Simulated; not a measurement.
# Cu4S3Be, PBE0: a self-consistent calculation at fixed positions

Program: an electronic-structure code (development build), plane waves with its own PAW datasets. The cell is a known structure type with other elements put in, then strained and with its atoms displaced. It was generated, and needn't be a real material.

## Input

Lengths are in Å, energies in eV and positions fractional. Keys for the starting density, mixing and convergence are left out.

```yaml
crystal:
  lattice:
    - [3.513285, 0.001284, -0.027347]
    - [0.001284, 3.559283, 0.014689]
    - [-0.066143, 0.035528, 8.707867]
  atoms:
    - { symbol: Cu, position: [0.980925, 0.526138, 0.161426] }
    - { symbol: Cu, position: [0.468462, 0.031689, 0.175963] }
    - { symbol: Cu, position: [0.993306, 0.453465, 0.852861] }
    - { symbol: Cu, position: [0.476009, 0.981948, 0.861591] }
    - { symbol: S, position: [0.53547, 0.476381, 0.015053] }
    - { symbol: S, position: [0.996873, 0.972004, 0.307147] }
    - { symbol: S, position: [0.980821, 0.00283, 0.710878] }
    - { symbol: Be, position: [0.55423, 0.506596, 0.504196] }
kpoints:
  mp_grid: { grid: [4, 3, 1], shift: [0, 0, 0] }
magnetization:
  spin_polarized: false
scf:
  occupations: { method: fermi_dirac }
hamiltonian:
  pseudopotentials: { kind: paw }
  xc: pbe0
basis:
  ecutwfc: 420
```

## Result

The hybrid ran on the mesh above. Its free energy and density were then corrected to a 5×5×2 mesh, by adding the change that a PBE run showed between the two meshes.

- Free energy: -29294.3117 eV per cell, -3661.7890 eV per atom (its zero depends on the PAW datasets)
- Valence electrons: 96
- k-points at the start of the run: 7
- Spin: not polarised

Electrons near each atom are the smooth valence density's integral over a sphere (radii in Å: Cu 1.40, S 1.32, Be 1.31). The spheres may overlap, only waves up to 11 Å⁻¹ are summed, and the values aren't ionic charges.

| Atom | Electrons |
|---|---|
| Cu 1 | 19.71 |
| Cu 2 | 19.64 |
| Cu 3 | 19.53 |
| Cu 4 | 19.44 |
| S 5 | 6.21 |
| S 6 | 5.89 |
| S 7 | 5.75 |
| Be 8 | 0.91 |

Long-wave Fourier components of the smooth valence density, as its integral over the cell times exp(-iG·r), in electrons:

| h k l | d, Å | Re | Im |
|---|---|---|---|
| 0 0 1 | 8.707 | 41.2 | -3.58 |
| 0 0 2 | 4.353 | -26.4 | 4.07 |
| 0 1 0 | 3.559 | 3.35 | -3.22 |
| 1 0 0 | 3.513 | 3.26 | -1.53 |
| 0 1 1 | 3.304 | -2.51 | -2.46 |
| 0 1 -1 | 3.285 | -6.77 | -1.99 |
| 1 0 -1 | 3.275 | -3.43 | -2.52 |
| 1 0 1 | 3.240 | -3.64 | 0.43 |
| 0 0 3 | 2.902 | -48.3 | 12.2 |
| 0 1 2 | 2.767 | -4.99 | 3.97 |
| 1 0 -2 | 2.755 | -6.36 | 2.19 |
| 0 1 -2 | 2.744 | -8.53 | -2.10 |
| 1 0 2 | 2.714 | -4.21 | 0.50 |
| 1 1 0 | 2.501 | -46.6 | -6.92 |

This state isn't known to be the ground state.
